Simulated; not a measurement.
# Ga2Sb4Tl2, PBE: a self-consistent calculation at fixed positions

Program: an electronic-structure code (development build), plane waves with its own PAW datasets. The cell is a known structure type with other elements put in, then strained and with its atoms displaced. It was generated, and needn't be a real material.

## Input

Lengths are in Å, energies in eV and positions fractional. Keys for the starting density, mixing and convergence are left out.

```yaml
crystal:
  lattice:
    - [0.008516, 0.092874, 6.860796]
    - [4.159199, -4.164412, 3.37861]
    - [4.086586, 4.100315, -3.368154]
  atoms:
    - { symbol: Ga, position: [0.747213, 0.505501, 0.496536] }
    - { symbol: Ga, position: [0.231301, 0.512216, 0.496458] }
    - { symbol: Sb, position: [0.687284, 0.492381, 0.834261] }
    - { symbol: Sb, position: [0.179109, 0.152674, 0.504516] }
    - { symbol: Sb, position: [0.342572, 0.500056, 0.151849] }
    - { symbol: Sb, position: [0.818267, 0.861005, 0.506369] }
    - { symbol: Tl, position: [0.290517, 0.970075, 0.024786] }
    - { symbol: Tl, position: [0.761179, 0.980828, 0.991438] }
kpoints:
  mp_grid: { grid: [4, 3, 3], shift: [0.0, 0.0, 0.0] }
magnetization:
  spin_polarized: false
scf:
  occupations: { method: fermi_dirac }
  lower_state_search: "off"
hamiltonian:
  pseudopotentials: { kind: paw }
  xc: pbe
basis:
  ecutwfc: 420
```

## Result

- Free energy: -56390.9171 eV per cell, -7048.8646 eV per atom (its zero depends on the PAW datasets)
- Energy extrapolated to zero smearing: -56390.7962 eV per cell
- Valence electrons: 112
- k-points at the start of the run: 19
- Spin: not polarised

Electrons near each atom are the smooth valence density's integral over a sphere (radii in Å: Ga 1.40, Sb 1.40, Tl 1.40). The spheres may overlap, only waves up to 11 Å⁻¹ are summed, and the values aren't ionic charges.

| Atom | Electrons |
|---|---|
| Ga 1 | 12.14 |
| Ga 2 | 11.98 |
| Sb 3 | 13.05 |
| Sb 4 | 13.02 |
| Sb 5 | 13.03 |
| Sb 6 | 13.06 |
| Tl 7 | 11.18 |
| Tl 8 | 11.18 |

Long-wave Fourier components of the smooth valence density, as its integral over the cell times exp(-iG·r), in electrons:

| h k l | d, Å | Re | Im |
|---|---|---|---|
| 0 1 0 | 5.914 | -11.9 | 3.32 |
| 0 0 1 | 5.824 | -13.5 | -0.12 |
| 1 0 0 | 5.373 | -1.82 | 1.57 |
| 1 1 0 | 5.280 | -1.17 | -0.46 |
| 1 0 -1 | 5.266 | 0.75 | -2.17 |
| 1 1 -1 | 5.232 | 1.65 | 1.33 |
| 0 1 -1 | 4.177 | 12.8 | 2.39 |
| 0 1 1 | 4.122 | 13.9 | 1.40 |
| 2 1 -1 | 3.429 | 3.91 | -3.13 |
| 1 -1 0 | 3.323 | 24.0 | 0.36 |
| 1 0 1 | 3.294 | -30.9 | 1.69 |
| 1 -1 -1 | 3.283 | -27.0 | 0.20 |
| 1 2 -1 | 3.259 | 28.0 | -1.34 |
| 1 1 1 | 3.259 | 25.6 | -0.93 |

This state isn't known to be the ground state.
